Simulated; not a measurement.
# Ag2O4Tl2, a composed functional: a self-consistent calculation at fixed positions

Program: an electronic-structure code (development build), plane waves with its own PAW datasets. The cell is a known structure type with other elements put in, at an estimated volume. It was generated, and needn't be a real material.

## Input

Lengths are in Å, energies in eV and positions fractional. Keys for the starting density, mixing and convergence are left out.

```yaml
crystal:
  lattice:
    - [5.730488, 0.0, 0.0]
    - [-2.865244, 4.962752, 0.0]
    - [0.0, -3.308498, 5.030571]
  atoms:
    - { symbol: Ag, position: [0.372, 0.744, 0.116] }
    - { symbol: Ag, position: [0.628, 0.256, 0.884] }
    - { symbol: O, position: [0.5, 0.0, 0.5] }
    - { symbol: O, position: [0.5, 0.0, 0.0] }
    - { symbol: O, position: [0.0, 0.5, 0.0] }
    - { symbol: O, position: [0.5, 0.5, 0.0] }
    - { symbol: Tl, position: [0.124, 0.248, 0.372] }
    - { symbol: Tl, position: [0.876, 0.752, 0.628] }
kpoints:
  mp_grid: { grid: [4, 4, 4], shift: [0.0, 0.0, 0.5] }
magnetization:
  spin_polarized: false
scf:
  occupations: { method: fermi_dirac }
  lower_state_search: "off"
hamiltonian:
  pseudopotentials: { kind: paw }
  xc: { exchange: { b88: 0.2, slater: 0.8 }, correlation: lda }
basis:
  ecutwfc: 420
```

## Result

- Free energy: -39687.0064 eV per cell, -4960.8758 eV per atom (its zero depends on the PAW datasets)
- Energy extrapolated to zero smearing: -39686.9531 eV per cell
- Valence electrons: 88
- k-points at the start of the run: 10
- Spin: not polarised

Electrons near each atom are the smooth valence density's integral over a sphere (radii in Å: Ag 1.40, O 0.95, Tl 1.40). The spheres may overlap, only waves up to 11 Å⁻¹ are summed, and the values aren't ionic charges.

| Atom | Electrons |
|---|---|
| Ag 1 | 19.88 |
| Ag 2 | 19.88 |
| O 3 | 5.61 |
| O 4 | 5.86 |
| O 5 | 5.86 |
| O 6 | 5.86 |
| Tl 7 | 11.10 |
| Tl 8 | 11.10 |

Long-wave Fourier components of the smooth valence density, as its integral over the cell times exp(-iG·r), in electrons:

| h k l | d, Å | Re | Im |
|---|---|---|---|
| 0 0 1 | 5.031 | 20.9 | 0.00 |
| 0 1 -1 | 4.714 | -18.8 | 0.00 |
| 1 0 0 | 4.714 | -18.8 | 0.00 |
| 1 -1 0 | 4.714 | -18.8 | 0.00 |
| 0 1 0 | 4.146 | -0.87 | 0.00 |
| 1 0 -1 | 4.146 | -0.87 | 0.00 |
| 1 -1 1 | 4.146 | -0.87 | 0.00 |
| 0 1 -2 | 3.003 | -38.5 | 0.00 |
| 1 0 1 | 3.003 | -38.5 | 0.00 |
| 1 -1 -1 | 3.003 | -38.5 | 0.00 |
| 1 1 -1 | 2.865 | 37.1 | 0.00 |
| 1 -2 1 | 2.865 | 37.1 | 0.00 |
| 2 -1 0 | 2.865 | 37.1 | 0.00 |
| 0 1 1 | 2.579 | -2.41 | 0.00 |

This state isn't known to be the ground state.
